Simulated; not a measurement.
# Mn10C4, r2SCAN: a self-consistent calculation at fixed positions

Program: an electronic-structure code (development build), plane waves with its own PAW datasets. The cell is disordered. It was generated, and needn't be a real material.

## Input

Lengths are in Å, energies in eV and positions fractional. Keys for the starting density, mixing and convergence are left out.

```yaml
crystal:
  lattice:
    - [4.131799, 0.592295, 0.365724]
    - [-0.576045, 6.143193, -0.427044]
    - [0.402419, -0.894062, 5.970724]
  atoms:
    - { symbol: Mn, position: [0.258364, 0.960035, 0.51985] }
    - { symbol: Mn, position: [0.801238, 0.821756, 0.34003] }
    - { symbol: Mn, position: [0.633935, 0.47191, 0.874095] }
    - { symbol: Mn, position: [0.680641, 0.209907, 0.512792] }
    - { symbol: Mn, position: [0.806348, 0.207186, 0.111528] }
    - { symbol: Mn, position: [0.125124, 0.856486, 0.99387] }
    - { symbol: Mn, position: [0.158726, 0.294848, 0.801948] }
    - { symbol: Mn, position: [0.338725, 0.627478, 0.237214] }
    - { symbol: Mn, position: [0.201722, 0.301443, 0.365952] }
    - { symbol: Mn, position: [0.959449, 0.665346, 0.640382] }
    - { symbol: C, position: [0.533626, 0.84815, 0.76972] }
    - { symbol: C, position: [0.839254, 0.029128, 0.741429] }
    - { symbol: C, position: [0.43129, 0.570628, 0.62435] }
    - { symbol: C, position: [0.939892, 0.519401, 0.108347] }
kpoints:
  mp_grid: { grid: [4, 3, 3], shift: [0.5, 0.0, 0.0] }
magnetization:
  spin_polarized: false
scf:
  occupations: { method: fermi_dirac, width: 0.0142 }
  lower_state_search: "off"
hamiltonian:
  pseudopotentials: { kind: paw }
  xc: r2scan
basis:
  ecutwfc: 500
```

## Result

- Free energy: -40029.8257 eV per cell, -2859.2733 eV per atom (its zero depends on the PAW datasets)
- Energy extrapolated to zero smearing: -40029.8177 eV per cell
- Valence electrons: 166
- k-points at the start of the run: 18
- Spin: not polarised

Electrons near each atom are the smooth valence density's integral over a sphere (radii in Å: Mn 1.40, C 1.06). The spheres may overlap, only waves up to 11 Å⁻¹ are summed, and the values aren't ionic charges.

| Atom | Electrons |
|---|---|
| Mn 1 | 15.30 |
| Mn 2 | 15.12 |
| Mn 3 | 15.35 |
| Mn 4 | 15.18 |
| Mn 5 | 14.93 |
| Mn 6 | 14.75 |
| Mn 7 | 15.06 |
| Mn 8 | 15.15 |
| Mn 9 | 14.85 |
| Mn 10 | 15.34 |
| C 11 | 3.76 |
| C 12 | 3.79 |
| C 13 | 3.71 |
| C 14 | 3.83 |

Long-wave Fourier components of the smooth valence density, as the integral over the cell of the density times exp(-iG·r), in electrons:

| h k l | d, Å | Re | Im |
|---|---|---|---|
| 0 1 0 | 6.015 | -4.44 | -2.77 |
| 0 0 1 | 5.840 | -12.4 | -0.51 |
| 0 1 -1 | 4.771 | -16.4 | 4.97 |
| 1 0 0 | 4.143 | 17.2 | -3.85 |
| 0 1 1 | 3.780 | -7.30 | -5.46 |
| 1 0 1 | 3.635 | 3.22 | 6.70 |
| 1 1 0 | 3.536 | 15.2 | 4.17 |
| 1 -1 0 | 3.300 | 1.97 | -4.85 |
| 1 -1 1 | 3.224 | 21.9 | 5.19 |
| 1 0 -1 | 3.170 | 5.54 | 1.82 |
| 1 1 -1 | 3.041 | 13.8 | -2.91 |
| 1 1 1 | 3.009 | 33.4 | -18.7 |
| 0 2 0 | 3.008 | -25.5 | 7.93 |
| 0 2 -1 | 2.964 | 11.6 | -5.70 |

This state isn't known to be the ground state. Spin polarisation was switched off, and a magnetic state may lie much lower.
